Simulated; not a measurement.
# ScRh, r2SCAN: a self-consistent calculation at fixed positions

Program: an electronic-structure code (development build), plane waves with its own PAW datasets. The cell is a crystal's, with a point defect. It was generated, and needn't be a real material.

## Input

Lengths are in Å, energies in eV and positions fractional. Keys for the starting density, mixing and convergence are left out.

```yaml
crystal:
  lattice:
    - [3.228087, 0.002115, 0.002278]
    - [0.002115, 3.232733, 0.001598]
    - [0.002278, 0.001598, 3.23139]
  atoms:
    - { symbol: Sc, position: [0.001027, 0.990834, 0.004752] }
    - { symbol: Rh, position: [0.509079, 0.502775, 0.477887] }
kpoints:
  mp_grid: { grid: [6, 6, 6], shift: [0.5, 0.0, 0.0] }
magnetization:
  spin_polarized: false
scf:
  occupations: { method: gaussian, width: 0.2956 }
  lower_state_search: "off"
hamiltonian:
  pseudopotentials: { kind: paw }
  xc: r2scan
basis:
  ecutwfc: 500
```

## Result

- Free energy: -8557.9924 eV per cell, -4278.9962 eV per atom (its zero depends on the PAW datasets)
- Energy extrapolated to zero smearing: -8557.9717 eV per cell
- Valence electrons: 28
- k-points at the start of the run: 108
- Spin: not polarised

Electrons near each atom are the smooth valence density's integral over a sphere (radii in Å: Sc 1.40, Rh 1.40). The spheres may overlap, only waves up to 11 Å⁻¹ are summed, and the values aren't ionic charges.

| Atom | Electrons |
|---|---|
| Sc 1 | 9.69 |
| Rh 2 | 16.32 |

Long-wave Fourier components of the smooth valence density, as the integral over the cell of the density times exp(-iG·r), in electrons:

| h k l | d, Å | Re | Im |
|---|---|---|---|
| 0 1 0 | 3.233 | -4.72 | 0.59 |
| 0 0 1 | 3.231 | -4.60 | -1.80 |
| 1 0 0 | 3.228 | -4.69 | 0.61 |
| 0 1 1 | 2.287 | 12.8 | 1.11 |
| 1 1 0 | 2.286 | 12.8 | -0.35 |
| 1 0 1 | 2.285 | 12.8 | 0.48 |
| 0 1 -1 | 2.284 | 12.7 | -0.84 |
| 1 -1 0 | 2.283 | 12.8 | -0.62 |
| 1 0 -1 | 2.282 | 12.6 | -1.45 |
| 1 1 1 | 1.868 | -2.20 | -0.30 |
| 1 -1 1 | 1.865 | -2.19 | -0.92 |
| 1 1 -1 | 1.865 | -2.08 | 1.54 |
| 1 -1 -1 | 1.864 | -2.11 | 0.92 |
| 0 2 0 | 1.616 | 7.26 | 0.16 |

This state isn't known to be the ground state.
